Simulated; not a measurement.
# Cu4Sb4S8, a composed functional: a self-consistent calculation at fixed positions

Program: an electronic-structure code (development build), plane waves with its own PAW datasets. The cell matches entry 1011188 of the Crystallography Open Database, at 1.013 times its volume per atom.

## Input

Lengths are in Å, energies in eV and positions fractional. Keys for the starting density, mixing and convergence are left out.

```yaml
crystal:
  lattice:
    - [6.03337963, 0.0, 0.0]
    - [0.0, 3.79998478, 0.0]
    - [0.0, 0.0, 14.51706657]
  atoms:
    - { symbol: Cu, position: [0.75, 0.75, 0.175] }
    - { symbol: Cu, position: [0.75, 0.25, 0.675] }
    - { symbol: Cu, position: [0.25, 0.75, 0.325] }
    - { symbol: Cu, position: [0.25, 0.25, 0.825] }
    - { symbol: Sb, position: [0.228, 0.25, 0.063] }
    - { symbol: Sb, position: [0.272, 0.75, 0.563] }
    - { symbol: Sb, position: [0.728, 0.25, 0.437] }
    - { symbol: Sb, position: [0.772, 0.75, 0.937] }
    - { symbol: S, position: [0.625, 0.25, 0.097] }
    - { symbol: S, position: [0.875, 0.75, 0.597] }
    - { symbol: S, position: [0.125, 0.25, 0.403] }
    - { symbol: S, position: [0.375, 0.75, 0.903] }
    - { symbol: S, position: [0.125, 0.75, 0.175] }
    - { symbol: S, position: [0.375, 0.25, 0.675] }
    - { symbol: S, position: [0.625, 0.75, 0.325] }
    - { symbol: S, position: [0.875, 0.25, 0.825] }
kpoints:
  mp_grid: { grid: [3, 5, 2], shift: [0.0, 0.0, 0.5] }
magnetization:
  spin_polarized: false
scf:
  occupations: { method: fermi_dirac, width: 0.0246 }
  lower_state_search: "off"
hamiltonian:
  pseudopotentials: { kind: paw }
  xc: { exchange: rpbe, correlation: none }
basis:
  ecutwfc: 420
```

## Result

- Free energy: -59151.6965 eV per cell, -3696.9810 eV per atom (its zero depends on the PAW datasets)
- Energy extrapolated to zero smearing: -59151.6965 eV per cell
- Valence electrons: 184
- k-points at the start of the run: 6
- Spin: not polarised

Electrons near each atom are the smooth valence density's integral over a sphere (radii in Å: Cu 1.40, Sb 1.40, S 1.32). The spheres may overlap, only waves up to 11 Å⁻¹ are summed, and the values aren't ionic charges.

| Atom | Electrons |
|---|---|
| Cu 1 | 18.75 |
| Cu 2 | 18.75 |
| Cu 3 | 18.75 |
| Cu 4 | 18.75 |
| Sb 5 | 12.99 |
| Sb 6 | 12.99 |
| Sb 7 | 12.99 |
| Sb 8 | 12.99 |
| S 9 | 5.44 |
| S 10 | 5.44 |
| S 11 | 5.44 |
| S 12 | 5.44 |
| S 13 | 5.46 |
| S 14 | 5.46 |
| S 15 | 5.46 |
| S 16 | 5.46 |

Long-wave Fourier components of the smooth valence density, as its integral over the cell times exp(-iG·r), in electrons:

| h k l | d, Å | Re | Im |
|---|---|---|---|
| 0 0 2 | 7.258 | -9.95 | 0.00 |
| 1 0 1 | 5.571 | 1.35 | 0.00 |
| 1 0 -1 | 5.571 | 1.35 | 0.00 |
| 1 0 2 | 4.640 | 23.6 | 0.00 |
| 1 0 -2 | 4.640 | -23.6 | 0.00 |
| 1 0 3 | 3.775 | -5.10 | 0.00 |
| 1 0 -3 | 3.775 | -5.10 | 0.00 |
| 0 1 1 | 3.676 | 45.0 | 0.00 |
| 0 1 -1 | 3.676 | -45.0 | 0.00 |
| 0 0 4 | 3.629 | -34.4 | 0.00 |
| 1 1 1 | 3.139 | -50.1 | 0.00 |
| 1 1 -1 | 3.139 | -50.1 | 0.00 |
| 1 -1 1 | 3.139 | 50.1 | 0.00 |
| 1 -1 -1 | 3.139 | 50.1 | 0.00 |

This state isn't known to be the ground state.
